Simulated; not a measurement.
# Pr2Cr2O8, PBE: a self-consistent calculation at fixed positions

Program: an electronic-structure code (development build), plane waves with its own PAW datasets. The cell is a known structure type with other elements put in, then strained and with its atoms displaced. It was generated, and needn't be a real material.

## Input

Lengths are in Å, energies in eV and positions fractional. Keys for the starting density, mixing and convergence are left out.

```yaml
crystal:
  lattice:
    - [-3.658578, 3.558739, 3.30762]
    - [3.662826, -3.624737, 3.387382]
    - [3.681183, 3.647342, -3.382559]
  atoms:
    - { symbol: Pr, position: [0.964372, 0.007253, 0.015418] }
    - { symbol: Pr, position: [0.743737, 0.255002, 0.535954] }
    - { symbol: Cr, position: [0.496754, 0.515461, 0.048917] }
    - { symbol: Cr, position: [0.215192, 0.723984, 0.479348] }
    - { symbol: O, position: [0.498393, 0.317725, 0.185434] }
    - { symbol: O, position: [0.088214, 0.413659, 0.330645] }
    - { symbol: O, position: [0.168093, 0.349731, 0.839573] }
    - { symbol: O, position: [0.127309, 0.782828, 0.728221] }
    - { symbol: O, position: [0.227079, 0.933169, 0.330154] }
    - { symbol: O, position: [0.652777, 0.487383, 0.827756] }
    - { symbol: O, position: [0.614576, 0.917893, 0.708266] }
    - { symbol: O, position: [0.656678, 0.858582, 0.175646] }
kpoints:
  mp_grid: { grid: [4, 4, 4], shift: [0.5, 0.0, 0.5] }
magnetization:
  spin_polarized: false
scf:
  occupations: { method: fermi_dirac }
  lower_state_search: "off"
hamiltonian:
  pseudopotentials: { kind: paw }
  xc: pbe
basis:
  ecutwfc: 420
```

## Result

- Free energy: -25172.4191 eV per cell, -2097.7016 eV per atom (its zero depends on the PAW datasets)
- Energy extrapolated to zero smearing: -25171.9359 eV per cell
- Valence electrons: 102
- k-points at the start of the run: 32
- Spin: not polarised

Electrons near each atom are the smooth valence density's integral over a sphere (radii in Å: Pr 1.40, Cr 1.40, O 0.95). The spheres may overlap, only waves up to 11 Å⁻¹ are summed, and the values aren't ionic charges.

| Atom | Electrons |
|---|---|
| Pr 1 | 10.49 |
| Pr 2 | 10.33 |
| Cr 3 | 15.83 |
| Cr 4 | 15.56 |
| O 5 | 5.70 |
| O 6 | 5.85 |
| O 7 | 5.74 |
| O 8 | 5.59 |
| O 9 | 5.65 |
| O 10 | 5.60 |
| O 11 | 5.65 |
| O 12 | 5.71 |

Long-wave Fourier components of the smooth valence density, as its integral over the cell times exp(-iG·r), in electrons:

| h k l | d, Å | Re | Im |
|---|---|---|---|
| 0 0 1 | 5.159 | 2.45 | -3.04 |
| 1 -1 0 | 5.127 | -0.22 | 3.21 |
| 0 1 -1 | 4.954 | -3.72 | -5.26 |
| 0 1 0 | 4.951 | -5.85 | 5.05 |
| 1 0 -1 | 4.944 | -3.91 | 4.94 |
| 1 0 0 | 4.855 | -4.56 | -4.94 |
| 1 -1 -1 | 3.672 | 40.0 | 8.81 |
| 1 -1 1 | 3.602 | 39.2 | -0.08 |
| 1 1 -1 | 3.347 | -1.03 | -0.70 |
| 1 0 -2 | 2.955 | -12.4 | -15.5 |
| 1 -2 0 | 2.945 | -7.81 | 9.78 |
| 0 1 -2 | 2.938 | -6.69 | 5.92 |
| 0 1 1 | 2.936 | -7.18 | -6.25 |
| 1 -2 1 | 2.928 | -12.1 | -7.92 |

This state isn't known to be the ground state.
